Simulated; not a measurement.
# Rh2B2Ba, a composed functional: a self-consistent calculation at fixed positions

Program: an electronic-structure code (development build), plane waves with its own PAW datasets. The cell is a known structure type with other elements put in, at an estimated volume. It was generated, and needn't be a real material.

## Input

Lengths are in Å, energies in eV and positions fractional. Keys for the starting density, mixing and convergence are left out.

```yaml
crystal:
  lattice:
    - [0.0, 3.950175, 0.0]
    - [3.950175, 0.0, 0.0]
    - [1.975088, 1.975088, -5.725495]
  atoms:
    - { symbol: Rh, position: [0.75, 0.25, 0.5] }
    - { symbol: Rh, position: [0.25, 0.75, 0.5] }
    - { symbol: B, position: [0.375, 0.375, 0.25] }
    - { symbol: B, position: [0.625, 0.625, 0.75] }
    - { symbol: Ba, position: [0.0, 0.0, 0.0] }
kpoints:
  mp_grid: { grid: [5, 5, 3], shift: [0.5, 0.5, 0.5] }
magnetization:
  spin_polarized: false
scf:
  occupations: { method: fermi_dirac }
  lower_state_search: "off"
hamiltonian:
  pseudopotentials: { kind: paw }
  xc: { exchange: { rpbe: 0.55, slater: 0.45 }, correlation: vwn5 }
basis:
  ecutwfc: 420
```

## Result

- Free energy: -18983.9882 eV per cell, -3796.7976 eV per atom (its zero depends on the PAW datasets)
- Energy extrapolated to zero smearing: -18983.9298 eV per cell
- Valence electrons: 50
- k-points at the start of the run: 24
- Spin: not polarised

Electrons near each atom are the smooth valence density's integral over a sphere (radii in Å: Rh 1.40, B 1.15, Ba 1.40). The spheres may overlap, only waves up to 11 Å⁻¹ are summed, and the values aren't ionic charges.

| Atom | Electrons |
|---|---|
| Rh 1 | 16.16 |
| Rh 2 | 16.16 |
| B 3 | 2.40 |
| B 4 | 2.40 |
| Ba 5 | 7.44 |

Long-wave Fourier components of the smooth valence density, as its integral over the cell times exp(-iG·r), in electrons:

| h k l | d, Å | Re | Im |
|---|---|---|---|
| 0 0 1 | 5.726 | -22.5 | 0.00 |
| 0 1 0 | 3.734 | 2.29 | 0.00 |
| 0 1 1 | 3.734 | 2.29 | 0.00 |
| 1 0 0 | 3.734 | 2.29 | 0.00 |
| 1 0 1 | 3.734 | 2.29 | 0.00 |
| 0 0 2 | 2.863 | 21.1 | 0.00 |
| 1 -1 0 | 2.793 | -14.8 | 0.00 |
| 1 1 1 | 2.793 | -14.7 | 0.00 |
| 0 1 -1 | 2.745 | 4.40 | 0.00 |
| 1 0 -1 | 2.745 | 4.40 | 0.00 |
| 0 1 2 | 2.745 | 4.40 | 0.00 |
| 1 0 2 | 2.745 | 4.40 | 0.00 |
| 1 1 0 | 2.510 | 20.4 | 0.00 |
| 1 1 2 | 2.510 | 20.4 | 0.00 |

This state isn't known to be the ground state.
